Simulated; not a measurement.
# Si4Ir4Sc4, r2SCAN: a self-consistent calculation at fixed positions

Program: an electronic-structure code (development build), plane waves with its own PAW datasets. The cell is a known structure type with other elements put in, at an estimated volume. It was generated, and needn't be a real material.

## Input

Lengths are in Å, energies in eV and positions fractional. Keys for the starting density, mixing and convergence are left out.

```yaml
crystal:
  lattice:
    - [6.501512, 0.0, 0.0]
    - [0.0, 4.015322, 0.0]
    - [0.0, 0.0, 7.186532]
  atoms:
    - { symbol: Si, position: [0.255, 0.25, 0.3733] }
    - { symbol: Si, position: [0.245, 0.75, 0.8733] }
    - { symbol: Si, position: [0.755, 0.25, 0.1267] }
    - { symbol: Si, position: [0.745, 0.75, 0.6267] }
    - { symbol: Ir, position: [0.155, 0.25, 0.0709] }
    - { symbol: Ir, position: [0.345, 0.75, 0.5709] }
    - { symbol: Ir, position: [0.655, 0.25, 0.4291] }
    - { symbol: Ir, position: [0.845, 0.75, 0.9291] }
    - { symbol: Sc, position: [0.0099, 0.25, 0.6884] }
    - { symbol: Sc, position: [0.4901, 0.75, 0.1884] }
    - { symbol: Sc, position: [0.5099, 0.25, 0.8116] }
    - { symbol: Sc, position: [0.9901, 0.75, 0.3116] }
kpoints:
  mp_grid: { grid: [3, 5, 3], shift: [0.0, 0.5, 0.5] }
magnetization:
  spin_polarized: false
scf:
  occupations: { method: cold, width: 0.1858 }
  lower_state_search: "off"
hamiltonian:
  pseudopotentials: { kind: paw }
  xc: r2scan
basis:
  ecutwfc: 500
```

## Result

- Free energy: -58926.7419 eV per cell, -4910.5618 eV per atom (its zero depends on the PAW datasets)
- Energy extrapolated to zero smearing: -58926.7450 eV per cell
- Valence electrons: 128
- k-points at the start of the run: 12
- Spin: not polarised

Electrons near each atom are the smooth valence density's integral over a sphere (radii in Å: Si 1.40, Ir 1.40, Sc 1.40). The spheres may overlap, only waves up to 11 Å⁻¹ are summed, and the values aren't ionic charges.

| Atom | Electrons |
|---|---|
| Si 1 | 3.96 |
| Si 2 | 3.96 |
| Si 3 | 3.96 |
| Si 4 | 3.96 |
| Ir 5 | 16.26 |
| Ir 6 | 16.26 |
| Ir 7 | 16.26 |
| Ir 8 | 16.26 |
| Sc 9 | 9.71 |
| Sc 10 | 9.71 |
| Sc 11 | 9.71 |
| Sc 12 | 9.71 |

Long-wave Fourier components of the smooth valence density, as its integral over the cell times exp(-iG·r), in electrons:

| h k l | d, Å | Re | Im |
|---|---|---|---|
| 1 0 1 | 4.821 | 15.1 | 0.00 |
| 1 0 -1 | 4.821 | 15.1 | 0.00 |
| 0 0 2 | 3.593 | 8.19 | 0.00 |
| 0 1 1 | 3.505 | 2.10 | 0.00 |
| 0 1 -1 | 3.505 | -2.10 | 0.00 |
| 2 0 0 | 3.251 | 5.36 | 0.00 |
| 1 0 2 | 3.145 | -23.2 | 0.00 |
| 1 0 -2 | 3.145 | 23.2 | 0.00 |
| 1 1 1 | 3.085 | -26.8 | 0.00 |
| 1 1 -1 | 3.085 | -26.8 | 0.00 |
| 1 -1 1 | 3.085 | 26.8 | 0.00 |
| 1 -1 -1 | 3.085 | 26.8 | 0.00 |
| 2 0 1 | 2.962 | -12.9 | 0.00 |
| 2 0 -1 | 2.962 | 12.9 | 0.00 |

This state isn't known to be the ground state.
